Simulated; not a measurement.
# In2CdTe4, r2SCAN: a self-consistent calculation at fixed positions

Program: an electronic-structure code (development build), plane waves with its own PAW datasets. The cell is a crystal's, with a point defect. It was generated, and needn't be a real material.

## Input

Lengths are in Å, energies in eV and positions fractional. Keys for the starting density, mixing and convergence are left out.

```yaml
crystal:
  lattice:
    - [0.007838, 6.246156, 0.061329]
    - [6.164514, 0.007838, -0.009464]
    - [3.095633, 3.065712, -6.174843]
  atoms:
    - { symbol: In, position: [0.999566, 0.036162, 0.022462] }
    - { symbol: In, position: [0.479842, 0.452014, 0.031246] }
    - { symbol: Cd, position: [0.76592, 0.258789, 0.469602] }
    - { symbol: Te, position: [0.388054, 0.351213, 0.729638] }
    - { symbol: Te, position: [0.611138, 0.096503, 0.252829] }
    - { symbol: Te, position: [0.845383, 0.858681, 0.75425] }
    - { symbol: Te, position: [0.080148, 0.609817, 0.251628] }
kpoints:
  mp_grid: { grid: [3, 3, 3], shift: [0.5, 0.0, 0.0] }
magnetization:
  spin_polarized: false
scf:
  occupations: { method: fermi_dirac, width: 0.1311 }
  lower_state_search: "off"
hamiltonian:
  pseudopotentials: { kind: paw }
  xc: r2scan
basis:
  ecutwfc: 500
```

## Result

- Free energy: -47472.0095 eV per cell, -6781.7156 eV per atom (its zero depends on the PAW datasets)
- Energy extrapolated to zero smearing: -47472.0077 eV per cell
- Valence electrons: 110
- k-points at the start of the run: 14
- Spin: not polarised

Electrons near each atom are the smooth valence density's integral over a sphere (radii in Å: In 1.40, Cd 1.40, Te 1.40). The spheres may overlap, only waves up to 11 Å⁻¹ are summed, and the values aren't ionic charges.

| Atom | Electrons |
|---|---|
| In 1 | 11.62 |
| In 2 | 11.53 |
| Cd 3 | 19.07 |
| Te 4 | 14.25 |
| Te 5 | 14.38 |
| Te 6 | 14.16 |
| Te 7 | 14.34 |

Long-wave Fourier components of the smooth valence density, as its integral over the cell times exp(-iG·r), in electrons:

| h k l | d, Å | Re | Im |
|---|---|---|---|
| 0 0 1 | 6.200 | 2.44 | -7.04 |
| 1 0 0 | 5.622 | 0.69 | 20.6 |
| 1 0 1 | 5.534 | 2.72 | -20.8 |
| 0 1 1 | 5.527 | -0.68 | 13.9 |
| 0 1 0 | 5.513 | 0.40 | -22.3 |
| 1 1 1 | 4.393 | 1.44 | -0.03 |
| 1 -1 0 | 4.382 | 2.36 | -1.64 |
| 1 -1 -1 | 3.606 | 30.0 | -42.7 |
| 1 1 0 | 3.604 | 20.4 | 41.3 |
| 1 1 2 | 3.565 | 42.7 | -41.8 |
| 1 -1 1 | 3.551 | 31.0 | 42.6 |
| 1 0 -1 | 3.478 | -2.52 | -11.2 |
| 0 1 2 | 3.438 | 0.09 | -15.7 |
| 0 1 -1 | 3.428 | 4.55 | 10.7 |

This state isn't known to be the ground state.
